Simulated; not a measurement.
# I6CaPb, PBE: a self-consistent calculation at fixed positions

Program: an electronic-structure code (development build), plane waves with its own PAW datasets. The cell is a known structure type with other elements put in, at an estimated volume. It was generated, and needn't be a real material.

## Input

Lengths are in Å, energies in eV and positions fractional. Keys for the starting density, mixing and convergence are left out.

```yaml
crystal:
  lattice:
    - [0.0, 5.823325, 5.823325]
    - [5.823325, 0.0, 5.823325]
    - [5.823325, 5.823325, 0.0]
  atoms:
    - { symbol: I, position: [0.75, 0.25, 0.25] }
    - { symbol: I, position: [0.25, 0.75, 0.25] }
    - { symbol: I, position: [0.25, 0.75, 0.75] }
    - { symbol: I, position: [0.75, 0.25, 0.75] }
    - { symbol: I, position: [0.25, 0.25, 0.75] }
    - { symbol: I, position: [0.75, 0.75, 0.25] }
    - { symbol: Ca, position: [0.5, 0.5, 0.5] }
    - { symbol: Pb, position: [0.0, 0.0, 0.0] }
kpoints:
  mp_grid: { grid: [3, 3, 3], shift: [0.0, 0.0, 0.0] }
magnetization:
  spin_polarized: false
scf:
  occupations: { method: gaussian, width: 0.0333 }
  lower_state_search: "off"
hamiltonian:
  pseudopotentials: { kind: paw }
  xc: pbe
basis:
  ecutwfc: 420
```

## Result

- Free energy: -58804.2858 eV per cell, -7350.5357 eV per atom (its zero depends on the PAW datasets)
- Energy extrapolated to zero smearing: -58804.2836 eV per cell
- Valence electrons: 126
- k-points at the start of the run: 4
- Spin: not polarised

Electrons near each atom are the smooth valence density's integral over a sphere (radii in Å: I 1.40, Ca 1.40, Pb 1.40). The spheres may overlap, only waves up to 11 Å⁻¹ are summed, and the values aren't ionic charges.

| Atom | Electrons |
|---|---|
| I 1 | 15.12 |
| I 2 | 15.12 |
| I 3 | 15.12 |
| I 4 | 15.12 |
| I 5 | 15.12 |
| I 6 | 15.12 |
| Ca 7 | 8.60 |
| Pb 8 | 11.98 |

Long-wave Fourier components of the smooth valence density, as its integral over the cell times exp(-iG·r), in electrons:

| h k l | d, Å | Re | Im |
|---|---|---|---|
| 0 1 0 | 6.724 | 3.42 | 0.00 |
| 1 0 0 | 6.724 | 3.42 | 0.00 |
| 1 1 1 | 6.724 | 3.42 | 0.00 |
| 0 0 1 | 6.724 | 3.42 | 0.00 |
| 0 1 1 | 5.823 | 48.4 | 0.00 |
| 1 0 1 | 5.823 | 48.4 | 0.00 |
| 1 1 0 | 5.823 | 48.4 | 0.00 |
| 0 1 -1 | 4.118 | -8.79 | 0.00 |
| 1 0 -1 | 4.118 | -8.79 | 0.00 |
| 1 1 2 | 4.118 | -8.79 | 0.00 |
| 1 2 1 | 4.118 | -8.79 | 0.00 |
| 1 -1 0 | 4.118 | -8.79 | 0.00 |
| 2 1 1 | 4.118 | -8.79 | 0.00 |
| 1 2 2 | 3.512 | 2.28 | 0.00 |

This state isn't known to be the ground state.
